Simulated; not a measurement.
# DyAs6LiRb2, PBE +U: a self-consistent calculation at fixed positions

Program: an electronic-structure code (development build), plane waves with its own PAW datasets. The cell is a known structure type with other elements put in, at an estimated volume. It was generated, and needn't be a real material.

## Input

Lengths are in Å, energies in eV and positions fractional. Keys for the starting density, mixing and convergence are left out.

```yaml
crystal:
  lattice:
    - [0.0, 7.16482404, 0.0]
    - [7.16482404, 0.0, 0.0]
    - [3.58241252, 3.58241252, -5.13328659]
  atoms:
    - { symbol: Dy, position: [0.0, 0.0, 0.0], spin: 5.0 }
    - { symbol: As, position: [0.2501, 0.2501, 0.4998] }
    - { symbol: As, position: [0.7499, 0.7499, 0.5002] }
    - { symbol: Li, position: [0.5, 0.5, 0.0] }
    - { symbol: As, position: [0.2507, 0.2507, 0.0] }
    - { symbol: As, position: [0.2507, 0.7493, 0.0] }
    - { symbol: As, position: [0.7493, 0.7493, 0.0] }
    - { symbol: As, position: [0.7493, 0.2507, 0.0] }
    - { symbol: Rb, position: [0.75, 0.25, 0.5] }
    - { symbol: Rb, position: [0.25, 0.75, 0.5] }
kpoints:
  mp_grid: { grid: [3, 3, 4], shift: [0.0, 0.0, 0.0] }
magnetization:
  spin_polarized: true
scf:
  occupations: { method: fermi_dirac }
hamiltonian:
  pseudopotentials: { kind: paw }
  xc: pbe
  hubbard: { projectors: atomic, sites: [{ species: Dy, l: f, u_eff: 4.77 }] }
basis:
  ecutwfc: 420
```

## Result

- Free energy: -46479.4965 eV per cell, -4647.9497 eV per atom (its zero depends on the PAW datasets)
- Energy extrapolated to zero smearing: -46479.4085 eV per cell
- Valence electrons: 131
- k-points at the start of the run: 14
- Spin: collinear
- Total spin moment of the cell: about 5.0 μB

Electrons near each atom are the smooth valence density's integral over a sphere (radii in Å: Dy 1.40, As 1.40, Li 1.40, Rb 1.40). The spheres may overlap, only waves up to 11 Å⁻¹ are summed, and the values aren't ionic charges. The spin moments are the program's own, from other spheres that don't overlap.

| Atom | Electrons | Spin moment, μB |
|---|---|---|
| Dy 1 | 18.40 | 5.01 |
| As 2 | 13.80 | -0.01 |
| As 3 | 13.80 | -0.01 |
| Li 4 | 3.11 | 0.00 |
| As 5 | 13.82 | -0.01 |
| As 6 | 13.82 | -0.01 |
| As 7 | 13.82 | -0.01 |
| As 8 | 13.82 | -0.01 |
| Rb 9 | 7.48 | 0.00 |
| Rb 10 | 7.48 | 0.00 |

Eigenvalues of the Hubbard occupation matrices (spin up; spin down):

- Dy 1 4f: 1.00 1.00 1.00 1.00 1.00 1.00 1.00; 0.00 0.01 0.01 0.02 0.02 0.98 0.98

Long-wave Fourier components of the smooth valence density, as its integral over the cell times exp(-iG·r), in electrons:

| h k l | d, Å | Re | Im |
|---|---|---|---|
| 0 1 0 | 5.875 | 14.5 | 0.00 |
| 0 1 1 | 5.875 | 14.5 | 0.00 |
| 1 0 0 | 5.875 | 14.5 | 0.00 |
| 1 0 1 | 5.875 | 14.5 | 0.00 |
| 0 0 1 | 5.133 | 31.5 | 0.00 |
| 1 -1 0 | 5.066 | 31.4 | 0.00 |
| 1 1 1 | 5.066 | 31.4 | 0.00 |
| 1 -1 1 | 3.606 | 4.14 | 0.00 |
| 1 -1 -1 | 3.606 | 4.14 | 0.00 |
| 1 1 0 | 3.606 | 4.16 | 0.00 |
| 1 1 2 | 3.606 | 4.13 | 0.00 |
| 0 2 1 | 3.582 | 4.09 | 0.00 |
| 2 0 1 | 3.582 | 4.09 | 0.00 |
| 0 1 -1 | 3.088 | 10.7 | 0.00 |

This state isn't known to be the ground state. An open f shell has many self-consistent states, and a run often ends in a higher one.
